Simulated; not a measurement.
# Li3Ge3, r2SCAN: a self-consistent calculation at fixed positions

Program: an electronic-structure code (development build), plane waves with its own PAW datasets. The cell is a known structure type with other elements put in, at an estimated volume. It was generated, and needn't be a real material.

## Input

Lengths are in Å, energies in eV and positions fractional. Keys for the starting density, mixing and convergence are left out.

```yaml
crystal:
  lattice:
    - [4.8175, 0.0, 0.0]
    - [0.0, 2.963182, 0.0]
    - [-1.805808, 0.0, 6.982542]
  atoms:
    - { symbol: Li, position: [0.263, 0.5, 0.336] }
    - { symbol: Li, position: [0.737, 0.5, 0.664] }
    - { symbol: Ge, position: [0.234, 0.0, 0.66] }
    - { symbol: Ge, position: [0.766, 0.0, 0.34] }
    - { symbol: Li, position: [0.5, 0.5, 0.0] }
    - { symbol: Ge, position: [0.0, 0.0, 0.0] }
kpoints:
  mp_grid: { grid: [4, 6, 3], shift: [0.5, 0.5, 0.0] }
magnetization:
  spin_polarized: false
scf:
  occupations: { method: fermi_dirac, width: 0.0198 }
  lower_state_search: "off"
hamiltonian:
  pseudopotentials: { kind: paw }
  xc: r2scan
basis:
  ecutwfc: 500
```

## Result

- Free energy: -13525.3803 eV per cell, -2254.2300 eV per atom (its zero depends on the PAW datasets)
- Energy extrapolated to zero smearing: -13525.3784 eV per cell
- Valence electrons: 51
- k-points at the start of the run: 18
- Spin: not polarised

Electrons near each atom are the smooth valence density's integral over a sphere (radii in Å: Li 1.40, Ge 1.40). The spheres may overlap, only waves up to 11 Å⁻¹ are summed, and the values aren't ionic charges.

| Atom | Electrons |
|---|---|
| Li 1 | 2.69 |
| Li 2 | 2.69 |
| Ge 3 | 12.80 |
| Ge 4 | 12.80 |
| Li 5 | 2.63 |
| Ge 6 | 12.78 |

Long-wave Fourier components of the smooth valence density, as the integral over the cell of the density times exp(-iG·r), in electrons:

| h k l | d, Å | Re | Im |
|---|---|---|---|
| 0 0 1 | 6.982 | -1.01 | 0.00 |
| 1 0 0 | 4.664 | 11.4 | 0.00 |
| 1 0 -1 | 4.424 | -7.27 | 0.00 |
| 1 0 1 | 3.495 | 21.7 | 0.00 |
| 0 0 2 | 3.491 | 1.68 | 0.00 |
| 1 0 -2 | 3.207 | 22.1 | 0.00 |
| 0 1 0 | 2.963 | 23.3 | 0.00 |
| 0 1 1 | 2.728 | -0.59 | 0.00 |
| 0 1 -1 | 2.728 | -0.59 | 0.00 |
| 1 0 2 | 2.510 | -6.28 | 0.00 |
| 1 1 0 | 2.501 | 12.2 | 0.00 |
| 1 -1 0 | 2.501 | 12.2 | 0.00 |
| 1 1 -1 | 2.462 | -7.99 | 0.00 |
| 1 -1 -1 | 2.462 | -7.99 | 0.00 |

This state isn't known to be the ground state.
